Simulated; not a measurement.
# Ca4I2P2, a composed functional: a self-consistent calculation at fixed positions

Program: an electronic-structure code (development build), plane waves with its own PAW datasets. The cell is strained, with displaced atoms. It was generated, and needn't be a real material.

## Input

Lengths are in Å, energies in eV and positions fractional. Keys for the starting density, mixing and convergence are left out.

```yaml
crystal:
  lattice:
    - [6.618009, 3.742389, -0.161335]
    - [-2.259799, 3.835567, -0.026245]
    - [2.090084, 1.128529, 7.39485]
  atoms:
    - { symbol: Ca, position: [0.271623, 0.487603, 0.701252] }
    - { symbol: Ca, position: [0.769944, 0.001556, 0.702893] }
    - { symbol: Ca, position: [0.242406, 0.996034, 0.298498] }
    - { symbol: Ca, position: [0.743871, 0.477214, 0.297808] }
    - { symbol: I, position: [0.016447, 0.980927, 0.011521] }
    - { symbol: I, position: [0.497987, 0.515755, 0.99782] }
    - { symbol: P, position: [0.013576, 0.519261, 0.48351] }
    - { symbol: P, position: [0.491574, 0.996442, 0.502793] }
kpoints:
  mp_grid: { grid: [3, 4, 3], shift: [0.5, 0.5, 0.0] }
magnetization:
  spin_polarized: false
scf:
  occupations: { method: fermi_dirac }
  lower_state_search: "off"
hamiltonian:
  pseudopotentials: { kind: paw }
  xc: { exchange: r2scan, correlation: pbe }
basis:
  ecutwfc: 500
```

## Result

- Free energy: -23873.6721 eV per cell, -2984.2090 eV per atom (its zero depends on the PAW datasets)
- Energy extrapolated to zero smearing: -23873.6721 eV per cell
- Valence electrons: 84
- k-points at the start of the run: 18
- Spin: not polarised

Electrons near each atom are the smooth valence density's integral over a sphere (radii in Å: Ca 1.40, I 1.40, P 1.39). The spheres may overlap, only waves up to 11 Å⁻¹ are summed, and the values aren't ionic charges.

| Atom | Electrons |
|---|---|
| Ca 1 | 8.35 |
| Ca 2 | 8.30 |
| Ca 3 | 8.39 |
| Ca 4 | 8.34 |
| I 5 | 15.16 |
| I 6 | 15.16 |
| P 7 | 4.48 |
| P 8 | 4.49 |

Long-wave Fourier components of the smooth valence density, as the integral over the cell of the density times exp(-iG·r), in electrons:

| h k l | d, Å | Re | Im |
|---|---|---|---|
| 0 0 1 | 7.443 | 11.2 | -1.31 |
| 1 0 0 | 7.287 | -0.10 | -2.43 |
| 1 0 1 | 6.159 | -0.23 | -2.97 |
| 1 0 -1 | 4.593 | 0.08 | 0.76 |
| 0 1 0 | 4.451 | 0.09 | 1.91 |
| 0 1 -1 | 3.841 | -0.01 | 3.40 |
| 1 -1 0 | 3.821 | 19.7 | -1.73 |
| 0 1 1 | 3.799 | -0.15 | 1.91 |
| 1 0 2 | 3.780 | -0.44 | -3.14 |
| 1 1 0 | 3.776 | 21.3 | -0.43 |
| 0 0 2 | 3.722 | 7.85 | -0.89 |
| 2 0 1 | 3.718 | 21.1 | -3.17 |
| 1 -1 1 | 3.645 | 3.58 | 1.04 |
| 2 0 0 | 3.644 | 3.49 | -0.08 |

This state isn't known to be the ground state.
